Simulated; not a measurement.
# ScAu, PBE: a self-consistent calculation at fixed positions

Program: an electronic-structure code (development build), plane waves with its own PAW datasets. The cell matches entry 1510291 of the Crystallography Open Database, at 1.018 times its volume per atom.

## Input

Lengths are in Å, energies in eV and positions fractional. Keys for the starting density, mixing and convergence are left out.

```yaml
crystal:
  lattice:
    - [3.389554, 0.0, 0.0]
    - [0.0, 3.389554, 0.0]
    - [0.0, 0.0, 3.389554]
  atoms:
    - { symbol: Sc, position: [0.5, 0.5, 0.5] }
    - { symbol: Au, position: [0.0, 0.0, 0.0] }
kpoints:
  mp_grid: { grid: [5, 5, 5], shift: [0.0, 0.0, 0.0] }
magnetization:
  spin_polarized: false
scf:
  occupations: { method: tetrahedron }
  lower_state_search: "off"
hamiltonian:
  pseudopotentials: { kind: paw }
  xc: pbe
basis:
  ecutwfc: 420
```

## Result

- Free energy: -15286.7567 eV per cell, -7643.3783 eV per atom (its zero depends on the PAW datasets)
- Valence electrons: 30
- k-points at the start of the run: 10
- Spin: not polarised

Electrons near each atom are the smooth valence density's integral over a sphere (radii in Å: Sc 1.40, Au 1.40). The spheres may overlap, only waves up to 11 Å⁻¹ are summed, and the values aren't ionic charges.

| Atom | Electrons |
|---|---|
| Sc 1 | 9.51 |
| Au 2 | 17.94 |

Long-wave Fourier components of the smooth valence density, as its integral over the cell times exp(-iG·r), in electrons:

| h k l | d, Å | Re | Im |
|---|---|---|---|
| 0 0 1 | 3.390 | 6.01 | 0.00 |
| 0 1 0 | 3.390 | 6.01 | 0.00 |
| 1 0 0 | 3.390 | 6.01 | 0.00 |
| 0 1 1 | 2.397 | 14.2 | 0.00 |
| 0 1 -1 | 2.397 | 14.2 | 0.00 |
| 1 0 1 | 2.397 | 14.2 | 0.00 |
| 1 0 -1 | 2.397 | 14.2 | 0.00 |
| 1 1 0 | 2.397 | 14.2 | 0.00 |
| 1 -1 0 | 2.397 | 14.2 | 0.00 |
| 1 1 1 | 1.957 | 2.70 | 0.00 |
| 1 1 -1 | 1.957 | 2.70 | 0.00 |
| 1 -1 1 | 1.957 | 2.70 | 0.00 |
| 1 -1 -1 | 1.957 | 2.70 | 0.00 |
| 0 0 2 | 1.695 | 8.17 | 0.00 |

This state isn't known to be the ground state.
